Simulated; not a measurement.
# Br6Sr2Tb, revPBE: a self-consistent calculation at fixed positions

Program: an electronic-structure code (development build), plane waves with its own PAW datasets. The cell is a known structure type with other elements put in, then strained and with its atoms displaced. It was generated, and needn't be a real material.

## Input

Lengths are in Å, energies in eV and positions fractional. Keys for the starting density, mixing and convergence are left out.

```yaml
crystal:
  lattice:
    - [0.047246, 5.525656, 5.337899]
    - [5.287333, 0.08428, 5.300865]
    - [5.328063, 5.529352, 0.043549]
  atoms:
    - { symbol: Br, position: [0.745885, 0.260442, 0.245245] }
    - { symbol: Br, position: [0.252977, 0.754158, 0.241999] }
    - { symbol: Br, position: [0.25031, 0.762387, 0.749776] }
    - { symbol: Br, position: [0.754366, 0.238333, 0.752176] }
    - { symbol: Br, position: [0.264961, 0.247895, 0.746017] }
    - { symbol: Br, position: [0.743767, 0.748242, 0.253733] }
    - { symbol: Sr, position: [0.24351, 0.246001, 0.250791] }
    - { symbol: Sr, position: [0.750385, 0.743896, 0.755455] }
    - { symbol: Tb, position: [0.007508, 0.999286, 0.001632] }
kpoints:
  mp_grid: { grid: [3, 3, 3], shift: [0.0, 0.0, 0.5] }
magnetization:
  spin_polarized: false
scf:
  occupations: { method: fermi_dirac }
  lower_state_search: "off"
hamiltonian:
  pseudopotentials: { kind: paw }
  xc: revpbe
basis:
  ecutwfc: 420
```

## Result

- Free energy: -33785.7378 eV per cell, -3753.9709 eV per atom (its zero depends on the PAW datasets)
- Energy extrapolated to zero smearing: -33785.2733 eV per cell
- Valence electrons: 81
- k-points at the start of the run: 14
- Spin: not polarised

Electrons near each atom are the smooth valence density's integral over a sphere (radii in Å: Br 1.40, Sr 1.40, Tb 1.40). The spheres may overlap, only waves up to 11 Å⁻¹ are summed, and the values aren't ionic charges.

| Atom | Electrons |
|---|---|
| Br 1 | 6.15 |
| Br 2 | 6.15 |
| Br 3 | 6.18 |
| Br 4 | 6.12 |
| Br 5 | 6.14 |
| Br 6 | 6.13 |
| Sr 7 | 7.82 |
| Sr 8 | 7.82 |
| Tb 9 | 17.15 |

Long-wave Fourier components of the smooth valence density, as its integral over the cell times exp(-iG·r), in electrons:

| h k l | d, Å | Re | Im |
|---|---|---|---|
| 1 1 1 | 6.248 | 15.8 | -0.89 |
| 0 0 1 | 6.181 | 16.9 | -0.16 |
| 1 0 0 | 6.176 | 15.9 | -0.73 |
| 0 1 0 | 6.120 | 17.0 | 0.07 |
| 1 0 1 | 5.484 | 12.5 | -0.85 |
| 1 1 0 | 5.297 | 12.4 | -1.90 |
| 0 1 1 | 5.284 | 12.4 | 0.93 |
| 2 1 1 | 3.839 | 16.9 | -0.67 |
| 1 1 2 | 3.837 | 16.9 | -0.94 |
| 0 1 -1 | 3.782 | 16.8 | -0.06 |
| 1 -1 0 | 3.774 | 16.8 | -1.47 |
| 1 2 1 | 3.743 | 16.7 | 1.36 |
| 1 0 -1 | 3.739 | 16.7 | -0.12 |
| 2 1 2 | 3.314 | 12.9 | -1.36 |

This state isn't known to be the ground state.
